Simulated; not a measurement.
# BeK4N2, r2SCAN: a self-consistent calculation at fixed positions

Program: an electronic-structure code (development build), plane waves with its own PAW datasets. The cell is a known structure type with other elements put in, then strained and with its atoms displaced. It was generated, and needn't be a real material.

## Input

Lengths are in Å, energies in eV and positions fractional. Keys for the starting density, mixing and convergence are left out.

```yaml
crystal:
  lattice:
    - [2.787446, 4.592789, -0.077411]
    - [-2.795021, 4.597162, 0.004084]
    - [-0.12085, -3.127406, 8.197699]
  atoms:
    - { symbol: Be, position: [0.015199, 0.004353, 0.009311] }
    - { symbol: K, position: [0.377402, 0.377824, 0.122223] }
    - { symbol: K, position: [0.610583, 0.642436, 0.860631] }
    - { symbol: "N", position: [0.077218, 0.055234, 0.247306] }
    - { symbol: "N", position: [0.922728, 0.903917, 0.747756] }
    - { symbol: K, position: [0.194894, 0.212781, 0.621582] }
    - { symbol: K, position: [0.783486, 0.803908, 0.373878] }
kpoints:
  mp_grid: { grid: [4, 4, 3], shift: [0.0, 0.0, 0.5] }
magnetization:
  spin_polarized: false
scf:
  occupations: { method: fermi_dirac }
  lower_state_search: "off"
hamiltonian:
  pseudopotentials: { kind: paw }
  xc: r2scan
basis:
  ecutwfc: 500
```

## Result

- Free energy: -7030.0337 eV per cell, -1004.2905 eV per atom (its zero depends on the PAW datasets)
- Energy extrapolated to zero smearing: -7030.0222 eV per cell
- Valence electrons: 48
- k-points at the start of the run: 26
- Spin: not polarised

Electrons near each atom are the smooth valence density's integral over a sphere (radii in Å: Be 1.31, K 1.40, N 1.02). The spheres may overlap, only waves up to 11 Å⁻¹ are summed, and the values aren't ionic charges.

| Atom | Electrons |
|---|---|
| Be 1 | 1.53 |
| K 2 | 7.83 |
| K 3 | 7.83 |
| N 4 | 4.44 |
| N 5 | 4.40 |
| K 6 | 7.81 |
| K 7 | 7.81 |

Long-wave Fourier components of the smooth valence density, as its integral over the cell times exp(-iG·r), in electrons:

| h k l | d, Å | Re | Im |
|---|---|---|---|
| 0 0 1 | 8.170 | 1.19 | 0.34 |
| 0 1 0 | 4.701 | 4.11 | 1.40 |
| 1 0 0 | 4.649 | 3.06 | -0.24 |
| 1 1 -1 | 4.529 | 1.97 | 1.54 |
| 1 0 -1 | 4.493 | -6.39 | -0.70 |
| 0 1 -1 | 4.423 | -5.24 | 1.15 |
| 1 1 0 | 4.280 | -4.79 | 0.35 |
| 0 0 2 | 4.085 | -8.80 | -0.47 |
| 0 1 1 | 3.798 | -9.38 | -0.71 |
| 1 1 -2 | 3.704 | -9.50 | 1.07 |
| 1 0 1 | 3.702 | -9.20 | -0.78 |
| 1 0 -2 | 3.476 | 12.9 | 0.09 |
| 0 1 -2 | 3.391 | 13.2 | -2.93 |
| 1 1 1 | 3.326 | 13.3 | -0.41 |

This state isn't known to be the ground state.
